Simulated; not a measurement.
# Lu2TeH2, a composed functional: a self-consistent calculation at fixed positions

Program: an electronic-structure code (development build), plane waves with its own PAW datasets. The cell is a known structure type with other elements put in, at an estimated volume. It was generated, and needn't be a real material.

## Input

Lengths are in Å, energies in eV and positions fractional. Keys for the starting density, mixing and convergence are left out.

```yaml
crystal:
  lattice:
    - [0.0, 3.848304, 0.0]
    - [3.848304, 0.0, 0.0]
    - [1.924152, 1.924152, -6.11664]
  atoms:
    - { symbol: Lu, position: [0.344, 0.344, 0.312] }
    - { symbol: Lu, position: [0.656, 0.656, 0.688] }
    - { symbol: Te, position: [0.0, 0.0, 0.0] }
    - { symbol: H, position: [0.25, 0.75, 0.5] }
    - { symbol: H, position: [0.75, 0.25, 0.5] }
kpoints:
  mp_grid: { grid: [5, 5, 3], shift: [0.0, 0.0, 0.0] }
magnetization:
  spin_polarized: false
scf:
  occupations: { method: fermi_dirac }
  lower_state_search: "off"
hamiltonian:
  pseudopotentials: { kind: paw }
  xc: { exchange: r2scan, correlation: pbesol }
basis:
  ecutwfc: 500
```

## Result

- Free energy: -36551.4833 eV per cell, -7310.2967 eV per atom (its zero depends on the PAW datasets)
- Energy extrapolated to zero smearing: -36551.4367 eV per cell
- Valence electrons: 68
- k-points at the start of the run: 24
- Spin: not polarised

Electrons near each atom are the smooth valence density's integral over a sphere (radii in Å: Lu 1.40, Te 1.40, H 0.66). The spheres may overlap, only waves up to 11 Å⁻¹ are summed, and the values aren't ionic charges.

| Atom | Electrons |
|---|---|
| Lu 1 | 22.79 |
| Lu 2 | 22.79 |
| Te 3 | 14.19 |
| H 4 | 0.70 |
| H 5 | 0.70 |

Long-wave Fourier components of the smooth valence density, as its integral over the cell times exp(-iG·r), in electrons:

| h k l | d, Å | Re | Im |
|---|---|---|---|
| 0 0 1 | 6.117 | -4.98 | 0.00 |
| 0 1 0 | 3.671 | -10.1 | 0.00 |
| 0 1 1 | 3.671 | -10.1 | 0.00 |
| 1 0 0 | 3.671 | -10.1 | 0.00 |
| 1 0 1 | 3.671 | -10.1 | 0.00 |
| 0 0 2 | 3.058 | -13.4 | 0.00 |
| 0 1 2 | 2.799 | 41.0 | 0.00 |
| 0 1 -1 | 2.799 | 41.0 | 0.00 |
| 1 0 2 | 2.799 | 41.0 | 0.00 |
| 1 0 -1 | 2.799 | 41.0 | 0.00 |
| 1 1 1 | 2.721 | 39.7 | 0.00 |
| 1 -1 0 | 2.721 | 39.6 | 0.00 |
| 1 1 0 | 2.486 | -2.51 | 0.00 |
| 1 1 2 | 2.486 | -2.51 | 0.00 |

This state isn't known to be the ground state.
